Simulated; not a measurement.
# Bi2Sb2O8, a composed functional: a self-consistent calculation at fixed positions

Program: an electronic-structure code (development build), plane waves with its own PAW datasets. The cell matches entry 1558107 of the Crystallography Open Database, at 1.005 times its volume per atom.

## Input

Lengths are in Å, energies in eV and positions fractional. Keys for the starting density, mixing and convergence are left out.

```yaml
crystal:
  lattice:
    - [-3.87137074, 2.44309415, 5.81095232]
    - [1.58913298, -2.44309415, 5.81095232]
    - [3.87137074, 2.44309415, -5.81095232]
  atoms:
    - { symbol: Bi, position: [0.7625, 0.25, 0.5125] }
    - { symbol: Bi, position: [0.2375, 0.75, 0.4875] }
    - { symbol: Sb, position: [0.0, 0.0, 0.0] }
    - { symbol: Sb, position: [0.5, 0.5, 0.0] }
    - { symbol: O, position: [0.996, 0.276, 0.962] }
    - { symbol: O, position: [0.186, 0.224, 0.72] }
    - { symbol: O, position: [0.004, 0.724, 0.038] }
    - { symbol: O, position: [0.814, 0.776, 0.28] }
    - { symbol: O, position: [0.354, 0.302, 0.532] }
    - { symbol: O, position: [0.73, 0.198, 0.052] }
    - { symbol: O, position: [0.646, 0.698, 0.468] }
    - { symbol: O, position: [0.27, 0.802, 0.948] }
kpoints:
  mp_grid: { grid: [4, 4, 5], shift: [0.5, 0.0, 0.5] }
magnetization:
  spin_polarized: false
scf:
  occupations: { method: fermi_dirac }
  lower_state_search: "off"
hamiltonian:
  pseudopotentials: { kind: paw }
  xc: { exchange: { rpbe: 0.5, slater: 0.5 }, correlation: lda }
basis:
  ecutwfc: 420
```

## Result

- Free energy: -42007.8475 eV per cell, -3500.6540 eV per atom (its zero depends on the PAW datasets)
- Energy extrapolated to zero smearing: -42007.8475 eV per cell
- Valence electrons: 108
- k-points at the start of the run: 40
- Spin: not polarised

Electrons near each atom are the smooth valence density's integral over a sphere (radii in Å: Bi 1.40, Sb 1.40, O 0.95). The spheres may overlap, only waves up to 11 Å⁻¹ are summed, and the values aren't ionic charges.

| Atom | Electrons |
|---|---|
| Bi 1 | 12.79 |
| Bi 2 | 12.79 |
| Sb 3 | 13.90 |
| Sb 4 | 13.90 |
| O 5 | 5.78 |
| O 6 | 5.78 |
| O 7 | 5.78 |
| O 8 | 5.78 |
| O 9 | 5.77 |
| O 10 | 5.77 |
| O 11 | 5.77 |
| O 12 | 5.77 |

Long-wave Fourier components of the smooth valence density, as its integral over the cell times exp(-iG·r), in electrons:

| h k l | d, Å | Re | Im |
|---|---|---|---|
| 1 1 -1 | 5.811 | 8.36 | 0.00 |
| 0 1 -1 | 4.504 | -8.61 | 0.00 |
| 1 0 0 | 4.504 | 8.61 | 0.00 |
| 0 0 1 | 3.610 | 8.79 | 0.00 |
| 1 -1 0 | 3.610 | 8.79 | 0.00 |
| 1 1 -2 | 3.263 | 35.4 | 0.00 |
| 2 0 -1 | 3.263 | 35.4 | 0.00 |
| 1 2 -2 | 3.036 | 14.0 | 0.00 |
| 2 1 -1 | 3.036 | -14.0 | 0.00 |
| 2 2 -2 | 2.905 | 19.5 | 0.00 |
| 0 2 -1 | 2.902 | 26.3 | 0.00 |
| 1 1 0 | 2.902 | 26.3 | 0.00 |
| 1 -1 -1 | 2.679 | 14.1 | 0.00 |
| 2 0 -2 | 2.634 | 6.82 | 0.00 |

This state isn't known to be the ground state.
